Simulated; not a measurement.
# Bi, r2SCAN: a self-consistent calculation at fixed positions

Program: an electronic-structure code (development build), plane waves with its own PAW datasets. The system is an isolated atom, molecule or cluster in a periodic box.

## Input

Lengths are in Å, energies in eV and positions fractional. Keys for the starting density, mixing and convergence are left out.

```yaml
crystal:
  lattice:
    - [11.938984, 0.0, 0.0]
    - [0.0, 8.84421, 0.0]
    - [0.0, 0.0, 9.424831]
  atoms:
    - { symbol: Bi, position: [0.818964, 0.44207, 0.199992] }
kpoints:
  mp_grid: { grid: [1, 1, 1], shift: [0.0, 0.0, 0.0] }
magnetization:
  spin_polarized: false
scf:
  occupations: { method: cold, width: 0.2827 }
  lower_state_search: "off"
hamiltonian:
  pseudopotentials: { kind: paw }
  xc: r2scan
basis:
  ecutwfc: 500
```

## Result

- Free energy: -12407.0472 eV per cell, -12407.0472 eV per atom (its zero depends on the PAW datasets)
- Energy extrapolated to zero smearing: -12406.9544 eV per cell
- Valence electrons: 15
- k-points at the start of the run: 1
- Spin: not polarised

Electrons near each atom are the smooth valence density's integral over a sphere (radii in Å: Bi 1.40). The spheres may overlap, only waves up to 11 Å⁻¹ are summed, and the values aren't ionic charges.

| Atom | Electrons |
|---|---|
| Bi 1 | 12.64 |

Long-wave Fourier components of the smooth valence density, as its integral over the cell times exp(-iG·r), in electrons:

| h k l | d, Å | Re | Im |
|---|---|---|---|
| 1 0 0 | 11.939 | 5.99 | 12.9 |
| 0 0 1 | 9.425 | 4.28 | -13.2 |
| 0 1 0 | 8.844 | -12.8 | -4.88 |
| 1 0 1 | 7.398 | 13.1 | -1.57 |
| 1 0 -1 | 7.398 | -9.67 | 8.97 |
| 1 1 0 | 7.107 | -0.91 | -13.0 |
| 1 -1 0 | 7.107 | -9.34 | -9.13 |
| 0 1 1 | 6.449 | -7.97 | 9.89 |
| 0 1 -1 | 6.449 | 0.63 | -12.7 |
| 2 0 0 | 5.970 | -8.01 | 9.43 |
| 1 1 1 | 5.674 | -11.8 | -2.94 |
| 1 1 -1 | 5.674 | 11.3 | -4.55 |
| 1 -1 1 | 5.674 | -10.8 | 5.64 |
| 1 -1 -1 | 5.674 | 5.38 | -10.9 |

This state isn't known to be the ground state.
